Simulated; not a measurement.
# WO6MoBa2, r2SCAN: a self-consistent calculation at fixed positions

Program: an electronic-structure code (development build), plane waves with its own PAW datasets. The cell is a known structure type with other elements put in, then strained and with its atoms displaced. It was generated, and needn't be a real material.

## Input

Lengths are in Å, energies in eV and positions fractional. Keys for the starting density, mixing and convergence are left out.

```yaml
crystal:
  lattice:
    - [0.091453, 4.243747, 3.994817]
    - [4.195434, -0.138997, 4.225267]
    - [4.142089, 4.420852, -0.085652]
  atoms:
    - { symbol: W, position: [0.990704, 0.001432, 0.020725] }
    - { symbol: O, position: [0.729002, 0.291993, 0.240412] }
    - { symbol: O, position: [0.228967, 0.765012, 0.289345] }
    - { symbol: O, position: [0.267132, 0.730375, 0.739489] }
    - { symbol: O, position: [0.73557, 0.255574, 0.741864] }
    - { symbol: O, position: [0.239922, 0.282254, 0.757291] }
    - { symbol: O, position: [0.764768, 0.723686, 0.274844] }
    - { symbol: Mo, position: [0.488642, 0.46658, 0.524484] }
    - { symbol: Ba, position: [0.254996, 0.225854, 0.275529] }
    - { symbol: Ba, position: [0.778166, 0.738924, 0.753111] }
kpoints:
  mp_grid: { grid: [4, 4, 4], shift: [0.0, 0.0, 0.0] }
magnetization:
  spin_polarized: false
scf:
  occupations: { method: fermi_dirac }
  lower_state_search: "off"
hamiltonian:
  pseudopotentials: { kind: paw }
  xc: r2scan
basis:
  ecutwfc: 500
```

## Result

- Free energy: -30712.5248 eV per cell, -3071.2525 eV per atom (its zero depends on the PAW datasets)
- Energy extrapolated to zero smearing: -30712.4364 eV per cell
- Valence electrons: 84
- k-points at the start of the run: 36
- Spin: not polarised

Electrons near each atom are the smooth valence density's integral over a sphere (radii in Å: W 1.40, O 0.95, Mo 1.40, Ba 1.40). The spheres may overlap, only waves up to 11 Å⁻¹ are summed, and the values aren't ionic charges.

| Atom | Electrons |
|---|---|
| W 1 | 12.15 |
| O 2 | 5.74 |
| O 3 | 5.65 |
| O 4 | 5.68 |
| O 5 | 5.66 |
| O 6 | 5.80 |
| O 7 | 5.65 |
| Mo 8 | 13.33 |
| Ba 9 | 7.35 |
| Ba 10 | 7.37 |

Long-wave Fourier components of the smooth valence density, as its integral over the cell times exp(-iG·r), in electrons:

| h k l | d, Å | Re | Im |
|---|---|---|---|
| 0 1 0 | 5.033 | -3.17 | -1.96 |
| 0 0 1 | 4.942 | -3.28 | 0.52 |
| 1 1 1 | 4.826 | -3.75 | -1.88 |
| 1 0 0 | 4.682 | 0.50 | -0.22 |
| 1 0 1 | 4.392 | 19.1 | 0.11 |
| 1 1 0 | 4.143 | 18.7 | 3.35 |
| 0 1 1 | 4.121 | 18.6 | -3.86 |
| 0 1 -1 | 3.132 | 12.9 | 2.97 |
| 1 1 2 | 3.022 | 12.7 | -4.39 |
| 1 -1 0 | 2.989 | 12.5 | -4.28 |
| 1 2 1 | 2.975 | 12.4 | 2.90 |
| 2 1 1 | 2.908 | 11.6 | 1.06 |
| 1 0 -1 | 2.871 | 11.0 | 4.35 |
| 1 -1 1 | 2.676 | -4.52 | 1.56 |

This state isn't known to be the ground state.
